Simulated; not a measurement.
# O11FSr4Cu2Te2, r2SCAN: a self-consistent calculation at fixed positions

Program: an electronic-structure code (development build), plane waves with its own PAW datasets. The cell is a crystal's, with a point defect. It was generated, and needn't be a real material.

## Input

Lengths are in Å, energies in eV and positions fractional. Keys for the starting density, mixing and convergence are left out.

```yaml
crystal:
  lattice:
    - [-2.798806, 2.684505, 4.282422]
    - [5.466802, -0.074387, -0.036192]
    - [2.650031, 7.535719, -4.045711]
  atoms:
    - { symbol: O, position: [0.107314, 0.302973, 0.103811] }
    - { symbol: F, position: [0.60853, 0.287226, 0.601754] }
    - { symbol: O, position: [0.144264, 0.79444, 0.150068] }
    - { symbol: O, position: [0.649629, 0.782045, 0.645309] }
    - { symbol: O, position: [0.38623, 0.713229, 0.390112] }
    - { symbol: O, position: [0.881927, 0.698452, 0.902085] }
    - { symbol: O, position: [0.353158, 0.203944, 0.355953] }
    - { symbol: O, position: [0.858617, 0.213425, 0.852738] }
    - { symbol: O, position: [0.41654, 0.277922, 0.857495] }
    - { symbol: O, position: [0.917097, 0.277987, 0.360384] }
    - { symbol: O, position: [0.089569, 0.728611, 0.639283] }
    - { symbol: O, position: [0.571767, 0.715359, 0.134173] }
    - { symbol: Sr, position: [0.136271, 0.254149, 0.625341] }
    - { symbol: Sr, position: [0.628191, 0.247307, 0.124766] }
    - { symbol: Sr, position: [0.37351, 0.750559, 0.879054] }
    - { symbol: Sr, position: [0.882025, 0.759902, 0.379134] }
    - { symbol: Cu, position: [0.006789, 0.005396, 0.000874] }
    - { symbol: Cu, position: [0.492199, 0.001715, 0.499453] }
    - { symbol: Te, position: [0.251632, 0.501066, 0.251882] }
    - { symbol: Te, position: [0.750497, 0.503752, 0.744349] }
kpoints:
  mp_grid: { grid: [4, 4, 2], shift: [0.0, 0.5, 0.0] }
magnetization:
  spin_polarized: false
scf:
  occupations: { method: fermi_dirac, width: 0.0161 }
  lower_state_search: "off"
hamiltonian:
  pseudopotentials: { kind: paw }
  xc: r2scan
total_charge: 1
basis:
  ecutwfc: 500
```

## Result

- Free energy: -48555.4311 eV per cell, -2427.7716 eV per atom (its zero depends on the PAW datasets)
- Energy extrapolated to zero smearing: -48555.4258 eV per cell
- Valence electrons: 182
- k-points at the start of the run: 16
- Spin: not polarised

Electrons near each atom are the smooth valence density's integral over a sphere (radii in Å: O 0.95, F 0.96, Sr 1.40, Cu 1.40, Te 1.40). The spheres may overlap, only waves up to 11 Å⁻¹ are summed, and the values aren't ionic charges.

| Atom | Electrons |
|---|---|
| O 1 | 5.87 |
| F 2 | 6.90 |
| O 3 | 5.79 |
| O 4 | 5.83 |
| O 5 | 5.89 |
| O 6 | 5.82 |
| O 7 | 5.81 |
| O 8 | 5.77 |
| O 9 | 5.81 |
| O 10 | 5.82 |
| O 11 | 5.81 |
| O 12 | 5.84 |
| Sr 13 | 8.06 |
| Sr 14 | 8.06 |
| Sr 15 | 8.07 |
| Sr 16 | 8.06 |
| Cu 17 | 19.19 |
| Cu 18 | 19.36 |
| Te 19 | 15.95 |
| Te 20 | 15.75 |

Long-wave Fourier components of the smooth valence density, as its integral over the cell times exp(-iG·r), in electrons:

| h k l | d, Å | Re | Im |
|---|---|---|---|
| 0 0 1 | 8.557 | -1.27 | 0.04 |
| 1 0 0 | 5.007 | -0.82 | -1.97 |
| 1 -1 0 | 4.723 | -0.63 | -2.15 |
| 1 -1 -1 | 4.607 | 4.61 | 1.53 |
| 0 1 1 | 4.595 | 0.09 | -0.35 |
| 0 1 0 | 4.556 | 5.01 | -1.09 |
| 1 0 1 | 4.452 | 4.59 | -0.66 |
| 0 0 2 | 4.279 | 6.69 | -1.34 |
| 1 0 -1 | 4.202 | 52.9 | 0.68 |
| 1 -1 1 | 3.783 | 47.9 | 3.71 |
| 0 1 2 | 3.680 | 46.0 | 0.84 |
| 0 1 -1 | 3.620 | -1.26 | 1.35 |
| 1 -1 -2 | 3.611 | 1.56 | -1.15 |
| 1 0 2 | 3.365 | 1.17 | 0.58 |

This state isn't known to be the ground state.
